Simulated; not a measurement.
# ScO2Cu, PBE with spin-orbit coupling: a self-consistent calculation at fixed positions

Program: an electronic-structure code (development build), plane waves with its own PAW datasets. The cell is strained, with displaced atoms. It was generated, and needn't be a real material.

## Input

Lengths are in Å, energies in eV and positions fractional. Keys for the starting density, mixing and convergence are left out.

```yaml
crystal:
  lattice:
    - [1.621421, 2.812695, -0.004422]
    - [-1.628048, 2.816521, 0.002666]
    - [-1.638397, 0.938316, 5.766369]
  atoms:
    - { symbol: Sc, position: [0.530511, 0.9525, 0.517692] }
    - { symbol: O, position: [0.100975, 0.785805, 0.320449] }
    - { symbol: O, position: [0.904275, 0.210837, 0.688419] }
    - { symbol: Cu, position: [0.018708, 0.988799, 0.005219], spin: 1, spin_axis: [-0.27002, 0.15464, 0.95035] }
kpoints:
  mp_grid: { grid: [6, 7, 3], shift: [0.0, 0.0, 0.5] }
magnetization:
  noncollinear: true
  spin_orbit: true
scf:
  occupations: { method: fermi_dirac }
hamiltonian:
  pseudopotentials: { kind: paw_fr }
  xc: pbe
basis:
  ecutwfc: 420
```

## Result

- Free energy: -9900.7012 eV per cell, -2475.1753 eV per atom (its zero depends on the PAW datasets)
- Energy extrapolated to zero smearing: -9900.7012 eV per cell
- Valence electrons: 42
- k-points at the start of the run: 126
- Spin: spinor wavefunctions, with every site's spin moment under 0.01 μB

Electrons near each atom are the smooth valence density's integral over a sphere (radii in Å: Sc 1.40, O 0.95, Cu 1.40). The spheres may overlap, only waves up to 11 Å⁻¹ are summed, and the values aren't ionic charges.

| Atom | Electrons |
|---|---|
| Sc 1 | 9.88 |
| O 2 | 5.73 |
| O 3 | 5.78 |
| Cu 4 | 19.04 |

Long-wave Fourier components of the smooth valence density, as its integral over the cell times exp(-iG·r), in electrons:

| h k l | d, Å | Re | Im |
|---|---|---|---|
| 0 0 1 | 5.763 | 3.93 | 0.53 |
| 0 0 2 | 2.881 | 14.3 | -1.95 |
| 0 1 1 | 2.782 | 15.0 | -0.69 |
| 1 1 0 | 2.778 | 14.6 | -1.34 |
| 1 0 0 | 2.773 | 15.1 | -0.62 |
| 1 0 -1 | 2.677 | 21.0 | -1.61 |
| 1 1 1 | 2.676 | 21.8 | -1.19 |
| 0 1 0 | 2.676 | 21.0 | 2.64 |
| 0 1 2 | 2.364 | 11.3 | 0.76 |
| 1 1 -1 | 2.359 | 11.0 | 0.75 |
| 1 0 1 | 2.352 | 11.0 | -3.12 |
| 1 0 -2 | 2.186 | 0.91 | -1.06 |
| 1 1 2 | 2.182 | 0.76 | -0.41 |
| 0 1 -1 | 2.180 | 1.20 | -0.82 |

This state isn't known to be the ground state.
